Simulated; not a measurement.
# I8Mg2, PBE: a self-consistent calculation at fixed positions

Program: an electronic-structure code (development build), plane waves with its own PAW datasets. The cell is a known structure type with other elements put in, then strained and with its atoms displaced. It was generated, and needn't be a real material.

## Input

Lengths are in Å, energies in eV and positions fractional. Keys for the starting density, mixing and convergence are left out.

```yaml
crystal:
  lattice:
    - [6.624039, 4.079398, 0.068109]
    - [6.652229, -4.125543, 0.092362]
    - [-0.005112, 0.020328, -6.693982]
  atoms:
    - { symbol: I, position: [0.275175, 0.004504, 0.58011] }
    - { symbol: I, position: [0.013031, 0.74541, 0.908002] }
    - { symbol: I, position: [0.743042, 0.000242, 0.403263] }
    - { symbol: I, position: [0.965897, 0.274775, 0.112115] }
    - { symbol: I, position: [0.492389, 0.274698, 0.902917] }
    - { symbol: I, position: [0.714345, 0.520855, 0.574399] }
    - { symbol: I, position: [0.498302, 0.738672, 0.057652] }
    - { symbol: I, position: [0.261548, 0.494104, 0.414218] }
    - { symbol: Mg, position: [0.346369, 0.657255, 0.753296] }
    - { symbol: Mg, position: [0.653113, 0.351251, 0.240966] }
kpoints:
  mp_grid: { grid: [3, 3, 3], shift: [0.0, 0.0, 0.5] }
magnetization:
  spin_polarized: false
scf:
  occupations: { method: methfessel_paxton, width: 0.0302 }
  lower_state_search: "off"
hamiltonian:
  pseudopotentials: { kind: paw }
  xc: pbe
basis:
  ecutwfc: 420
```

## Result

- Free energy: -63953.1764 eV per cell, -6395.3176 eV per atom (its zero depends on the PAW datasets)
- Energy extrapolated to zero smearing: -63953.1761 eV per cell
- Valence electrons: 156
- k-points at the start of the run: 14
- Spin: not polarised

Electrons near each atom are the smooth valence density's integral over a sphere (radii in Å: I 1.40, Mg 1.40). The spheres may overlap, only waves up to 11 Å⁻¹ are summed, and the values aren't ionic charges.

| Atom | Electrons |
|---|---|
| I 1 | 14.98 |
| I 2 | 15.04 |
| I 3 | 14.99 |
| I 4 | 15.09 |
| I 5 | 15.06 |
| I 6 | 15.08 |
| I 7 | 15.10 |
| I 8 | 15.05 |
| Mg 9 | 9.19 |
| Mg 10 | 9.23 |

Long-wave Fourier components of the smooth valence density, as its integral over the cell times exp(-iG·r), in electrons:

| h k l | d, Å | Re | Im |
|---|---|---|---|
| 0 1 0 | 7.001 | -16.5 | 1.57 |
| 1 0 0 | 6.958 | -18.2 | 0.92 |
| 0 0 1 | 6.693 | -0.69 | -0.49 |
| 1 1 0 | 6.638 | 21.0 | -0.18 |
| 0 1 -1 | 4.867 | 13.9 | 1.46 |
| 1 0 -1 | 4.828 | -14.6 | 6.94 |
| 1 0 1 | 4.820 | 21.0 | -4.42 |
| 0 1 1 | 4.810 | -22.5 | 2.11 |
| 1 1 -1 | 4.744 | 6.71 | 0.62 |
| 1 1 1 | 4.683 | 3.65 | 0.17 |
| 1 -1 0 | 4.102 | -4.69 | 0.12 |
| 1 2 0 | 3.906 | -12.1 | 0.91 |
| 2 1 0 | 3.884 | -5.66 | 6.07 |
| 1 -1 1 | 3.507 | 27.2 | 3.64 |

This state isn't known to be the ground state.
